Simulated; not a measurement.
# Ru2O6Bi2, r2SCAN: a self-consistent calculation at fixed positions

Program: an electronic-structure code (development build), plane waves with its own PAW datasets. The cell is a known structure type with other elements put in, at an estimated volume. It was generated, and needn't be a real material.

## Input

Lengths are in Å, energies in eV and positions fractional. Keys for the starting density, mixing and convergence are left out.

```yaml
crystal:
  lattice:
    - [0.0, 4.11432149, 4.11432149]
    - [4.11432149, 0.0, 4.11432149]
    - [4.11432149, 4.11432149, 0.0]
  atoms:
    - { symbol: Ru, position: [0.0, 0.0, 0.0], spin: 5.0 }
    - { symbol: Ru, position: [0.5, 0.5, 0.5], spin: -5.0 }
    - { symbol: O, position: [0.75, 0.25, 0.25] }
    - { symbol: O, position: [0.25, 0.75, 0.75] }
    - { symbol: O, position: [0.25, 0.75, 0.25] }
    - { symbol: O, position: [0.75, 0.25, 0.75] }
    - { symbol: O, position: [0.25, 0.25, 0.75] }
    - { symbol: O, position: [0.75, 0.75, 0.25] }
    - { symbol: Bi, position: [0.25, 0.25, 0.25] }
    - { symbol: Bi, position: [0.75, 0.75, 0.75] }
kpoints:
  mp_grid: { grid: [4, 4, 4], shift: [0.0, 0.0, 0.0] }
magnetization:
  spin_polarized: true
scf:
  occupations: { method: fermi_dirac }
  lower_state_search: "off"
hamiltonian:
  pseudopotentials: { kind: paw }
  xc: r2scan
basis:
  ecutwfc: 500
```

## Result

- Free energy: -40006.5119 eV per cell, -4000.6512 eV per atom (its zero depends on the PAW datasets)
- Energy extrapolated to zero smearing: -40006.3920 eV per cell
- Valence electrons: 98
- k-points at the start of the run: 8
- Spin: collinear
- Total spin moment of the cell: about -2.8 μB

Electrons near each atom are the smooth valence density's integral over a sphere (radii in Å: Ru 1.40, O 0.95, Bi 1.40). The spheres may overlap, only waves up to 11 Å⁻¹ are summed, and the values aren't ionic charges. The spin moments are the program's own, from other spheres that don't overlap.

| Atom | Electrons | Spin moment, μB |
|---|---|---|
| Ru 1 | 15.29 | -0.89 |
| Ru 2 | 15.29 | -0.89 |
| O 3 | 5.62 | -0.08 |
| O 4 | 5.62 | -0.08 |
| O 5 | 5.62 | -0.08 |
| O 6 | 5.62 | -0.08 |
| O 7 | 5.62 | -0.08 |
| O 8 | 5.62 | -0.08 |
| Bi 9 | 12.32 | -0.02 |
| Bi 10 | 12.32 | -0.02 |

Long-wave Fourier components of the smooth valence density, as its integral over the cell times exp(-iG·r), in electrons:

| h k l | d, Å | Re | Im |
|---|---|---|---|
| 0 1 1 | 4.114 | 13.9 | 0.00 |
| 1 0 1 | 4.114 | 13.9 | 0.00 |
| 1 1 0 | 4.114 | 13.9 | 0.00 |
| 1 2 1 | 2.909 | 24.7 | 0.00 |
| 2 1 1 | 2.909 | 24.7 | 0.00 |
| 0 1 -1 | 2.909 | 24.7 | 0.00 |
| 1 0 -1 | 2.909 | 24.7 | 0.00 |
| 1 1 2 | 2.909 | 24.7 | 0.00 |
| 1 -1 0 | 2.909 | 24.7 | 0.00 |
| 0 0 2 | 2.375 | -19.0 | 0.00 |
| 0 2 0 | 2.375 | -19.0 | 0.00 |
| 2 0 0 | 2.375 | -19.0 | 0.00 |
| 2 2 2 | 2.375 | -19.0 | 0.00 |
| 0 2 2 | 2.057 | 40.0 | 0.00 |

This state isn't known to be the ground state.
